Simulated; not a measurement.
# Au2I6Cs2, PBE: a self-consistent calculation at fixed positions

Program: an electronic-structure code (development build), plane waves with its own PAW datasets. The cell is a slab in vacuum. It was generated, and needn't be a real material.

## Input

Lengths are in Å, energies in eV and positions fractional. Keys for the starting density, mixing and convergence are left out.

```yaml
crystal:
  lattice:
    - [8.190875, 0.0, 0.0]
    - [-4.359841, 7.438285, 0.0]
    - [0.0, 0.0, 22.63518976]
  atoms:
    - { symbol: Au, position: [0.875576, 0.138475, 0.4679458] }
    - { symbol: Au, position: [0.209923, 0.831122, 0.62447852] }
    - { symbol: I, position: [0.031767, 0.032028, 0.53637502] }
    - { symbol: I, position: [0.567904, 0.021754, 0.53532121] }
    - { symbol: I, position: [0.726042, 0.276798, 0.39671584] }
    - { symbol: I, position: [0.17146, 0.276041, 0.39606483] }
    - { symbol: I, position: [0.072051, 0.55377, 0.55766615] }
    - { symbol: I, position: [0.67168, 0.73804, 0.37552148] }
    - { symbol: Cs, position: [0.574905, 0.523082, 0.54368697] }
    - { symbol: Cs, position: [0.191882, 0.800204, 0.38962634] }
kpoints:
  mp_grid: { grid: [3, 3, 1], shift: [0.5, 0.5, 0.0] }
magnetization:
  spin_polarized: false
scf:
  occupations: { method: fermi_dirac, width: 0.0104 }
  lower_state_search: "off"
hamiltonian:
  pseudopotentials: { kind: paw }
  xc: pbe
efield:
  axis: 3
  dipole_correction: true
basis:
  ecutwfc: 420
```

## Result

- Free energy: -82722.2147 eV per cell, -8272.2215 eV per atom (its zero depends on the PAW datasets)
- Energy extrapolated to zero smearing: -82722.2147 eV per cell
- Valence electrons: 158
- k-points at the start of the run: 5
- Spin: not polarised

Electrons near each atom are the smooth valence density's integral over a sphere (radii in Å: Au 1.40, I 1.40, Cs 1.40). The spheres may overlap, only waves up to 11 Å⁻¹ are summed, and the values aren't ionic charges.

| Atom | Electrons |
|---|---|
| Au 1 | 17.96 |
| Au 2 | 17.68 |
| I 3 | 15.17 |
| I 4 | 15.08 |
| I 5 | 15.08 |
| I 6 | 15.06 |
| I 7 | 15.08 |
| I 8 | 15.05 |
| Cs 9 | 6.67 |
| Cs 10 | 6.66 |

Long-wave Fourier components of the smooth valence density, as the integral over the cell of the density times exp(-iG·r), in electrons:

| h k l | d, Å | Re | Im |
|---|---|---|---|
| 0 0 1 | 22.635 | -134 | -12.6 |
| 0 0 2 | 11.318 | 75.7 | 15.5 |
| 0 0 3 | 7.545 | -12.5 | -5.21 |
| 0 1 0 | 7.438 | 24.4 | -5.23 |
| 1 -1 0 | 7.282 | -15.6 | 15.7 |
| 0 1 1 | 7.066 | -40.2 | 15.3 |
| 0 1 -1 | 7.066 | -5.55 | 3.47 |
| 1 0 0 | 7.066 | 25.3 | 4.06 |
| 1 -1 1 | 6.932 | 28.6 | -33.7 |
| 1 -1 -1 | 6.932 | -1.59 | 0.24 |
| 1 0 1 | 6.745 | -2.12 | -1.30 |
| 1 0 -1 | 6.745 | -44.6 | -10.7 |
| 0 1 2 | 6.216 | 47.7 | -26.0 |
| 0 1 -2 | 6.216 | -8.98 | -10.2 |

This state isn't known to be the ground state.
